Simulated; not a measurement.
# Zn4Si2Zr3, PBE: a self-consistent calculation at fixed positions

Program: an electronic-structure code (development build), plane waves with its own PAW datasets. The cell is a known structure type with other elements put in, then strained and with its atoms displaced. It was generated, and needn't be a real material.

## Input

Lengths are in Å, energies in eV and positions fractional. Keys for the starting density, mixing and convergence are left out.

```yaml
crystal:
  lattice:
    - [3.244512, 5.603758, 0.026207]
    - [-3.280145, 5.624331, 0.057575]
    - [-0.019592, 0.030213, 4.079613]
  atoms:
    - { symbol: Zn, position: [0.976619, 0.005286, 0.49508] }
    - { symbol: Zn, position: [0.276684, 0.728452, 0.984087] }
    - { symbol: Zn, position: [0.723097, 0.028637, 0.99913] }
    - { symbol: Zn, position: [0.999899, 0.218785, 0.034298] }
    - { symbol: Si, position: [0.330233, 0.31172, 0.957296] }
    - { symbol: Si, position: [0.68331, 0.629579, 0.988678] }
    - { symbol: Zr, position: [0.600177, 0.416231, 0.472321] }
    - { symbol: Zr, position: [0.413233, 0.98814, 0.494148] }
    - { symbol: Zr, position: [0.995366, 0.5902, 0.464864] }
kpoints:
  mp_grid: { grid: [3, 3, 5], shift: [0.0, 0.5, 0.5] }
magnetization:
  spin_polarized: false
scf:
  occupations: { method: fermi_dirac }
  lower_state_search: "off"
hamiltonian:
  pseudopotentials: { kind: paw }
  xc: pbe
basis:
  ecutwfc: 420
```

## Result

- Free energy: -27102.6369 eV per cell, -3011.4041 eV per atom (its zero depends on the PAW datasets)
- Energy extrapolated to zero smearing: -27102.5403 eV per cell
- Valence electrons: 92
- k-points at the start of the run: 23
- Spin: not polarised

Electrons near each atom are the smooth valence density's integral over a sphere (radii in Å: Zn 1.40, Si 1.40, Zr 1.40). The spheres may overlap, only waves up to 11 Å⁻¹ are summed, and the values aren't ionic charges.

| Atom | Electrons |
|---|---|
| Zn 1 | 11.70 |
| Zn 2 | 11.49 |
| Zn 3 | 11.61 |
| Zn 4 | 11.62 |
| Si 5 | 3.62 |
| Si 6 | 3.67 |
| Zr 7 | 10.17 |
| Zr 8 | 10.04 |
| Zr 9 | 10.05 |

Long-wave Fourier components of the smooth valence density, as its integral over the cell times exp(-iG·r), in electrons:

| h k l | d, Å | Re | Im |
|---|---|---|---|
| 0 1 0 | 5.656 | 12.0 | -1.69 |
| 1 0 0 | 5.626 | 8.76 | 2.65 |
| 1 1 0 | 5.614 | 14.1 | -1.01 |
| 0 0 1 | 4.079 | -0.29 | -4.10 |
| 0 1 1 | 3.333 | 1.14 | -0.91 |
| 1 1 1 | 3.323 | 3.22 | 0.31 |
| 1 0 -1 | 3.304 | -1.60 | 1.11 |
| 1 0 1 | 3.301 | 1.85 | -4.65 |
| 0 1 -1 | 3.284 | 5.61 | -3.00 |
| 1 1 -1 | 3.277 | 6.39 | -0.20 |
| 1 -1 0 | 3.262 | -6.90 | 8.00 |
| 1 2 0 | 3.255 | -3.93 | 3.15 |
| 2 1 0 | 3.237 | -5.36 | -2.72 |
| 0 2 0 | 2.828 | 10.1 | -8.46 |

This state isn't known to be the ground state.
